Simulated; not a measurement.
# Ba2Zn2P2F2, a composed functional: a self-consistent calculation at fixed positions

Program: an electronic-structure code (development build), plane waves with its own PAW datasets. The cell is strained, with displaced atoms. It was generated, and needn't be a real material.

## Input

Lengths are in Å, energies in eV and positions fractional. Keys for the starting density, mixing and convergence are left out.

```yaml
crystal:
  lattice:
    - [3.989288, -0.100195, 0.081572]
    - [-0.100195, 4.043287, 0.067734]
    - [0.185611, 0.154122, 9.894612]
  atoms:
    - { symbol: Ba, position: [0.201796, 0.202769, 0.347985] }
    - { symbol: Ba, position: [0.742098, 0.764059, 0.658161] }
    - { symbol: Zn, position: [0.191376, 0.766953, 0.98642] }
    - { symbol: Zn, position: [0.747974, 0.237872, 0.009734] }
    - { symbol: P, position: [0.726411, 0.770821, 0.146272] }
    - { symbol: P, position: [0.26625, 0.255706, 0.848778] }
    - { symbol: F, position: [0.225103, 0.76516, 0.486373] }
    - { symbol: F, position: [0.756699, 0.259833, 0.487556] }
kpoints:
  mp_grid: { grid: [5, 5, 2], shift: [0.5, 0.5, 0.5] }
magnetization:
  spin_polarized: false
scf:
  occupations: { method: gaussian, width: 0.0159 }
  lower_state_search: "off"
hamiltonian:
  pseudopotentials: { kind: paw }
  xc:
    exchange: { pbe: { weight: 1.0, kappa: 0.762, mu: 0.2682 } }
    correlation: pbe
basis:
  ecutwfc: 420
```

## Result

- Free energy: -21828.4165 eV per cell, -2728.5521 eV per atom (its zero depends on the PAW datasets)
- Energy extrapolated to zero smearing: -21828.4165 eV per cell
- Valence electrons: 68
- k-points at the start of the run: 25
- Spin: not polarised

Electrons near each atom are the smooth valence density's integral over a sphere (radii in Å: Ba 1.40, Zn 1.40, P 1.39, F 0.96). The spheres may overlap, only waves up to 11 Å⁻¹ are summed, and the values aren't ionic charges.

| Atom | Electrons |
|---|---|
| Ba 1 | 7.54 |
| Ba 2 | 7.40 |
| Zn 3 | 11.41 |
| Zn 4 | 11.42 |
| P 5 | 4.61 |
| P 6 | 4.60 |
| F 7 | 6.77 |
| F 8 | 6.77 |

Long-wave Fourier components of the smooth valence density, as its integral over the cell times exp(-iG·r), in electrons:

| h k l | d, Å | Re | Im |
|---|---|---|---|
| 0 0 1 | 9.884 | 4.87 | -0.60 |
| 0 0 2 | 4.942 | 26.2 | 2.76 |
| 0 1 0 | 4.038 | 4.26 | 0.09 |
| 1 0 0 | 3.983 | 5.11 | 0.88 |
| 0 1 1 | 3.783 | -4.16 | -1.05 |
| 1 0 1 | 3.747 | -1.26 | -0.42 |
| 0 1 -1 | 3.695 | 5.30 | 1.25 |
| 1 0 -1 | 3.644 | 3.05 | 1.74 |
| 0 0 3 | 3.295 | 9.67 | -2.88 |
| 0 1 2 | 3.180 | 9.51 | 0.25 |
| 1 0 2 | 3.164 | 17.2 | 2.62 |
| 0 1 -2 | 3.076 | -6.49 | -0.75 |
| 1 0 -2 | 3.042 | -8.62 | -1.40 |
| 1 -1 0 | 2.911 | -16.4 | -3.90 |

This state isn't known to be the ground state.
